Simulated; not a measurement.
# BLi2O2, a composed functional: a self-consistent calculation at fixed positions

Program: an electronic-structure code (development build), plane waves with its own PAW datasets. The cell is a known structure type with other elements put in, at an estimated volume. It was generated, and needn't be a real material.

## Input

Lengths are in Å, energies in eV and positions fractional. Keys for the starting density, mixing and convergence are left out.

```yaml
crystal:
  lattice:
    - [0.0, 2.709682, 0.0]
    - [3.649637, 0.0, 0.0]
    - [1.824818, 1.354841, -4.40043]
  atoms:
    - { symbol: B, position: [0.0, 0.5, 0.0] }
    - { symbol: Li, position: [0.293, 0.793, 0.414] }
    - { symbol: Li, position: [0.707, 0.207, 0.586] }
    - { symbol: O, position: [0.356, 0.356, 0.288] }
    - { symbol: O, position: [0.644, 0.644, 0.712] }
kpoints:
  mp_grid: { grid: [7, 5, 4], shift: [0.0, 0.0, 0.0] }
magnetization:
  spin_polarized: false
scf:
  occupations: { method: tetrahedron }
  lower_state_search: "off"
hamiltonian:
  pseudopotentials: { kind: paw }
  xc: { exchange: { rpbe: 0.26, b88: 0.74 }, correlation: lyp }
basis:
  ecutwfc: 420
```

## Result

- Free energy: -1706.0650 eV per cell, -341.2130 eV per atom (its zero depends on the PAW datasets)
- Valence electrons: 21
- k-points at the start of the run: 71
- Spin: not polarised

Electrons near each atom are the smooth valence density's integral over a sphere (radii in Å: B 1.15, Li 1.40, O 0.95). The spheres may overlap, only waves up to 11 Å⁻¹ are summed, and the values aren't ionic charges.

| Atom | Electrons |
|---|---|
| B 1 | 2.42 |
| Li 2 | 4.21 |
| Li 3 | 4.21 |
| O 4 | 5.70 |
| O 5 | 5.70 |

Long-wave Fourier components of the smooth valence density, as its integral over the cell times exp(-iG·r), in electrons:

| h k l | d, Å | Re | Im |
|---|---|---|---|
| 0 0 1 | 4.400 | -4.52 | 0.00 |
| 0 1 0 | 3.371 | -6.17 | 0.00 |
| 0 1 1 | 3.371 | -6.17 | 0.00 |
| 1 0 0 | 2.590 | -5.03 | 0.00 |
| 1 0 1 | 2.590 | -5.03 | 0.00 |
| 0 1 2 | 2.287 | 3.60 | 0.00 |
| 0 1 -1 | 2.287 | 3.60 | 0.00 |
| 0 0 2 | 2.200 | -3.96 | 0.00 |
| 1 1 1 | 2.176 | 3.10 | 0.00 |
| 1 -1 0 | 2.176 | 3.10 | 0.00 |
| 1 0 2 | 1.990 | 8.17 | 0.00 |
| 1 0 -1 | 1.990 | 8.17 | 0.00 |
| 1 1 0 | 1.950 | 0.80 | 0.00 |
| 1 1 2 | 1.950 | 0.80 | 0.00 |

This state isn't known to be the ground state.
